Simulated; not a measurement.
# F6ReK2, PBE: a self-consistent calculation at fixed positions

Program: an electronic-structure code (development build), plane waves with its own PAW datasets. The cell is a slab in vacuum. It was generated, and needn't be a real material.

## Input

Lengths are in Å, energies in eV and positions fractional. Keys for the starting density, mixing and convergence are left out.

```yaml
crystal:
  lattice:
    - [4.547291, 0.0, 0.0]
    - [-0.002805, -5.858885, 0.0]
    - [0.0, 0.0, 20.17420808]
  atoms:
    - { symbol: F, position: [0.763233, 0.619671, 0.39588951] }
    - { symbol: F, position: [0.772596, 0.879038, 0.51943264] }
    - { symbol: F, position: [0.748796, 0.122276, 0.39389761] }
    - { symbol: F, position: [0.224285, 0.117327, 0.47787239] }
    - { symbol: F, position: [0.241061, 0.630333, 0.48194509] }
    - { symbol: F, position: [0.221401, 0.375255, 0.60517403] }
    - { symbol: Re, position: [0.00251, 0.874678, 0.43953672] }
    - { symbol: K, position: [0.298082, 0.881764, 0.60610239] }
    - { symbol: K, position: [0.720856, 0.371931, 0.52033261] }
kpoints:
  mp_grid: { grid: [4, 3, 1], shift: [0.5, 0.0, 0.0] }
magnetization:
  spin_polarized: false
scf:
  occupations: { method: fermi_dirac }
hamiltonian:
  pseudopotentials: { kind: paw }
  xc: pbe
basis:
  ecutwfc: 420
```

## Result

- Free energy: -18795.1960 eV per cell, -2088.3551 eV per atom (its zero depends on the PAW datasets)
- Energy extrapolated to zero smearing: -18795.0268 eV per cell
- Valence electrons: 75
- k-points at the start of the run: 6
- Spin: not polarised

Electrons near each atom are the smooth valence density's integral over a sphere (radii in Å: F 0.96, Re 1.40, K 1.40). The spheres may overlap, only waves up to 11 Å⁻¹ are summed, and the values aren't ionic charges.

| Atom | Electrons |
|---|---|
| F 1 | 6.63 |
| F 2 | 6.72 |
| F 3 | 6.63 |
| F 4 | 6.72 |
| F 5 | 6.69 |
| F 6 | 6.64 |
| Re 7 | 13.76 |
| K 8 | 7.79 |
| K 9 | 7.82 |

Long-wave Fourier components of the smooth valence density, as the integral over the cell of the density times exp(-iG·r), in electrons:

| h k l | d, Å | Re | Im |
|---|---|---|---|
| 0 0 1 | 20.174 | -66.6 | -4.16 |
| 0 0 2 | 10.087 | 45.3 | 7.80 |
| 0 0 3 | 6.725 | -20.0 | -10.3 |
| 0 1 0 | 5.859 | 8.90 | 8.10 |
| 0 1 1 | 5.626 | -5.03 | -10.6 |
| 0 1 -1 | 5.626 | -11.2 | -4.42 |
| 0 1 2 | 5.066 | 0.42 | 11.5 |
| 0 1 -2 | 5.066 | 11.6 | 0.31 |
| 0 0 4 | 5.044 | 0.34 | 11.1 |
| 1 0 0 | 4.547 | 11.6 | -0.01 |
| 1 0 1 | 4.436 | 1.70 | -4.95 |
| 1 0 -1 | 4.436 | -23.3 | 4.91 |
| 0 1 3 | 4.418 | 3.82 | -10.8 |
| 0 1 -3 | 4.418 | -10.4 | 3.40 |

This state isn't known to be the ground state.
